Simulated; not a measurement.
# Zn2Cr3PdC8, a composed functional: a self-consistent calculation at fixed positions

Program: an electronic-structure code (development build), plane waves with its own PAW datasets. The cell is a crystal's, with a point defect. It was generated, and needn't be a real material.

## Input

Lengths are in Å, energies in eV and positions fractional. Keys for the starting density, mixing and convergence are left out.

```yaml
crystal:
  lattice:
    - [0.284703, 4.35321, 4.082458]
    - [4.267973, 0.135838, 4.231323]
    - [4.323643, 4.557746, 0.080168]
  atoms:
    - { symbol: Zn, position: [0.140194, 0.139603, 0.137339] }
    - { symbol: Zn, position: [0.879385, 0.895291, 0.880527] }
    - { symbol: Cr, position: [0.521904, 0.487137, 0.523696] }
    - { symbol: Cr, position: [0.012529, 0.470998, 0.47294] }
    - { symbol: Cr, position: [0.509224, 0.518921, 0.985597] }
    - { symbol: Pd, position: [0.521902, 0.977278, 0.511392] }
    - { symbol: C, position: [0.245954, 0.237431, 0.301956] }
    - { symbol: C, position: [0.237706, 0.735958, 0.766494] }
    - { symbol: C, position: [0.27746, 0.271038, 0.693791] }
    - { symbol: C, position: [0.712824, 0.288463, 0.742032] }
    - { symbol: C, position: [0.670635, 0.284037, 0.280067] }
    - { symbol: C, position: [0.76745, 0.712293, 0.692471] }
    - { symbol: C, position: [0.279793, 0.692143, 0.281693] }
    - { symbol: C, position: [0.751347, 0.71084, 0.27611] }
kpoints:
  mp_grid: { grid: [4, 4, 4], shift: [0.5, 0.5, 0.0] }
magnetization:
  spin_polarized: false
scf:
  occupations: { method: fermi_dirac }
  lower_state_search: "off"
hamiltonian:
  pseudopotentials: { kind: paw }
  xc: { exchange: { b88: 0.69, rpw86: 0.31 }, correlation: vwn5 }
total_charge: 1
basis:
  ecutwfc: 420
```

## Result

- Free energy: -26082.9043 eV per cell, -1863.0646 eV per atom (its zero depends on the PAW datasets)
- Energy extrapolated to zero smearing: -26082.7644 eV per cell
- Valence electrons: 115
- k-points at the start of the run: 32
- Spin: not polarised

Electrons near each atom are the smooth valence density's integral over a sphere (radii in Å: Zn 1.40, Cr 1.40, Pd 1.40, C 1.06). The spheres may overlap, only waves up to 11 Å⁻¹ are summed, and the values aren't ionic charges.

| Atom | Electrons |
|---|---|
| Zn 1 | 11.52 |
| Zn 2 | 12.25 |
| Cr 3 | 14.79 |
| Cr 4 | 14.89 |
| Cr 5 | 14.12 |
| Pd 6 | 18.16 |
| C 7 | 4.02 |
| C 8 | 3.87 |
| C 9 | 3.69 |
| C 10 | 3.97 |
| C 11 | 3.78 |
| C 12 | 3.89 |
| C 13 | 3.60 |
| C 14 | 3.83 |

Long-wave Fourier components of the smooth valence density, as its integral over the cell times exp(-iG·r), in electrons:

| h k l | d, Å | Re | Im |
|---|---|---|---|
| 1 1 1 | 5.057 | 14.0 | 7.41 |
| 0 0 1 | 4.919 | -17.3 | 1.00 |
| 0 1 0 | 4.853 | -10.2 | -1.39 |
| 1 0 0 | 4.620 | -14.9 | 2.15 |
| 1 0 1 | 4.376 | 1.52 | -6.13 |
| 0 1 1 | 4.139 | -2.93 | 3.50 |
| 1 1 0 | 4.112 | -3.24 | -2.44 |
| 1 1 2 | 3.135 | -19.5 | 0.88 |
| 0 1 -1 | 3.026 | 15.6 | 1.50 |
| 1 2 1 | 3.003 | -13.2 | 3.94 |
| 2 1 1 | 2.968 | -18.8 | 9.14 |
| 1 -1 0 | 2.893 | 15.8 | 1.90 |
| 1 0 -1 | 2.838 | 19.1 | 2.01 |
| 2 1 2 | 2.671 | -23.2 | 1.84 |

This state isn't known to be the ground state.
